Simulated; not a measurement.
# Zn2Sb2Eu, HSE06: a self-consistent calculation at fixed positions

Program: an electronic-structure code (development build), plane waves with its own PAW datasets. The cell is a known structure type with other elements put in, then strained and with its atoms displaced. It was generated, and needn't be a real material.

## Input

Lengths are in Å, energies in eV and positions fractional. Keys for the starting density, mixing and convergence are left out.

```yaml
crystal:
  lattice:
    - [4.604252, 0.011008, 0.004797]
    - [-2.292593, 3.971327, -0.002475]
    - [0.007891, -0.000146, 7.559416]
  atoms:
    - { symbol: Zn, position: [0.268074, 0.638208, 0.626322] }
    - { symbol: Zn, position: [0.706176, 0.381809, 0.392515] }
    - { symbol: Sb, position: [0.606502, 0.293724, 0.74495] }
    - { symbol: Sb, position: [0.220016, 0.693614, 0.300309] }
    - { symbol: Eu, position: [0.098063, 0.088966, 0.012579], spin: 7.0 }
kpoints:
  mp_grid: { grid: [3, 3, 1], shift: [0, 0, 0] }
magnetization:
  spin_polarized: true
scf:
  occupations: { method: fermi_dirac }
hamiltonian:
  pseudopotentials: { kind: paw }
  xc: hse06
basis:
  ecutwfc: 420
```

## Result

The hybrid ran on the mesh above. Its free energy and density were then corrected to a 5×5×3 mesh, by adding the change that a PBE run showed between the two meshes.

- Free energy: -28385.1278 eV per cell, -5677.0256 eV per atom (its zero depends on the PAW datasets)
- Valence electrons: 71
- k-points at the start of the run: 5
- Spin: collinear
- Total spin moment of the cell: about 7.0 μB

Electrons near each atom are the smooth valence density's integral over a sphere (radii in Å: Zn 1.40, Sb 1.40, Eu 1.40). The spheres may overlap, only waves up to 11 Å⁻¹ are summed, and the values aren't ionic charges. The spin moments are the program's own, from other spheres that don't overlap.

| Atom | Electrons | Spin moment, μB |
|---|---|---|
| Zn 1 | 11.16 | 0.00 |
| Zn 2 | 11.39 | 0.00 |
| Sb 3 | 13.28 | -0.03 |
| Sb 4 | 13.49 | -0.01 |
| Eu 5 | 14.88 | 6.88 |

Long-wave Fourier components of the smooth valence density, as its integral over the cell times exp(-iG·r), in electrons:

| h k l | d, Å | Re | Im |
|---|---|---|---|
| 0 0 1 | 7.559 | -6.12 | 0.46 |
| 1 0 0 | 3.993 | -0.42 | -11.3 |
| 0 1 0 | 3.977 | -9.88 | -5.77 |
| 1 -1 0 | 3.977 | -13.9 | -10.5 |
| 0 0 2 | 3.780 | -5.79 | 3.55 |
| 1 0 1 | 3.533 | 7.00 | -13.7 |
| 1 0 -1 | 3.528 | 15.6 | 5.68 |
| 1 -1 1 | 3.522 | 22.8 | 3.64 |
| 0 1 -1 | 3.520 | 10.4 | -8.46 |
| 0 1 1 | 3.519 | 29.3 | -8.73 |
| 1 -1 -1 | 3.517 | 20.8 | -2.01 |
| 1 0 2 | 2.747 | 0.85 | -2.97 |
| 1 0 -2 | 2.743 | 23.2 | -0.85 |
| 1 -1 2 | 2.742 | 29.4 | 0.29 |

This state isn't known to be the ground state.
